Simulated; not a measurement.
# Br2O8As2Co4, LDA +U: a self-consistent calculation at fixed positions

Program: an electronic-structure code (development build), plane waves with its own PAW datasets. The cell is a known structure type with other elements put in, then strained and with its atoms displaced. It was generated, and needn't be a real material.

## Input

Lengths are in Å, energies in eV and positions fractional. Keys for the starting density, mixing and convergence are left out.

```yaml
crystal:
  lattice:
    - [7.239628, 0.000474, -0.122349]
    - [0.000455, 6.668065, -0.012217]
    - [-0.189129, -0.009144, 4.925755]
  atoms:
    - { symbol: Br, position: [0.261634, 0.261116, 0.810613] }
    - { symbol: Br, position: [0.753285, 0.772271, 0.172544] }
    - { symbol: O, position: [0.446125, 0.753321, 0.644286] }
    - { symbol: O, position: [0.544871, 0.24743, 0.28985] }
    - { symbol: As, position: [0.236977, 0.737752, 0.504701] }
    - { symbol: As, position: [0.755431, 0.237326, 0.465959] }
    - { symbol: O, position: [0.058744, 0.731283, 0.778287] }
    - { symbol: O, position: [0.921716, 0.249434, 0.219036] }
    - { symbol: O, position: [0.212949, 0.526622, 0.316076] }
    - { symbol: O, position: [0.795535, 0.054278, 0.669617] }
    - { symbol: O, position: [0.823721, 0.463094, 0.71671] }
    - { symbol: O, position: [0.201769, 0.916446, 0.359783] }
    - { symbol: Co, position: [0.997202, 0.018856, 0.958684] }
    - { symbol: Co, position: [0.003327, 0.478725, 0.000711] }
    - { symbol: Co, position: [0.260401, 0.232834, 0.36216] }
    - { symbol: Co, position: [0.754921, 0.753898, 0.718748] }
kpoints:
  mp_grid: { grid: [3, 3, 4], shift: [0.5, 0.5, 0.5] }
magnetization:
  spin_polarized: false
scf:
  occupations: { method: cold, width: 0.0229 }
  lower_state_search: "off"
hamiltonian:
  pseudopotentials: { kind: paw }
  xc: lda
  hubbard:
    projectors: all-electron-ortho-atomic
    sites: [{ species: Co, l: d, u_eff: 2.34 }]
basis:
  ecutwfc: 420
```

## Result

- Free energy: -39607.3012 eV per cell, -2475.4563 eV per atom (its zero depends on the PAW datasets)
- Energy extrapolated to zero smearing: -39607.3014 eV per cell
- Valence electrons: 160
- k-points at the start of the run: 18
- Spin: not polarised

Electrons near each atom are the smooth valence density's integral over a sphere (radii in Å: Br 1.40, O 0.95, As 1.40, Co 1.39). The spheres may overlap, only waves up to 11 Å⁻¹ are summed, and the values aren't ionic charges.

| Atom | Electrons |
|---|---|
| Br 1 | 6.15 |
| Br 2 | 6.14 |
| O 3 | 5.74 |
| O 4 | 5.62 |
| As 5 | 17.88 |
| As 6 | 16.15 |
| O 7 | 5.58 |
| O 8 | 5.69 |
| O 9 | 5.75 |
| O 10 | 5.86 |
| O 11 | 5.60 |
| O 12 | 6.22 |
| Co 13 | 16.40 |
| Co 14 | 16.84 |
| Co 15 | 16.58 |
| Co 16 | 16.64 |

Eigenvalues of the Hubbard occupation matrices (for one spin):

- Co 13 3d: 0.30 0.58 0.98 0.99 0.99
- Co 14 3d: 0.32 0.53 0.97 0.98 0.99
- Co 15 3d: 0.30 0.64 0.95 0.97 0.99
- Co 16 3d: 0.30 0.58 0.98 0.98 0.98

Long-wave Fourier components of the smooth valence density, as its integral over the cell times exp(-iG·r), in electrons:

| h k l | d, Å | Re | Im |
|---|---|---|---|
| 1 0 0 | 7.230 | 39.0 | -0.09 |
| 0 1 0 | 6.668 | 1.22 | -3.25 |
| 0 0 1 | 4.922 | -15.5 | 4.92 |
| 1 -1 0 | 4.902 | -0.76 | 4.42 |
| 1 1 0 | 4.901 | -2.36 | 2.33 |
| 1 0 -1 | 4.177 | 54.7 | 3.01 |
| 1 0 1 | 3.968 | 5.60 | 16.3 |
| 0 1 -1 | 3.967 | 29.0 | -1.67 |
| 0 1 1 | 3.953 | -36.2 | 1.83 |
| 2 0 0 | 3.615 | -29.9 | 5.04 |
| 1 1 -1 | 3.545 | -18.9 | 0.41 |
| 1 -1 -1 | 3.535 | 16.8 | -5.50 |
| 1 -1 1 | 3.414 | 13.5 | 10.4 |
| 1 1 1 | 3.405 | -14.7 | -7.00 |

This state isn't known to be the ground state.
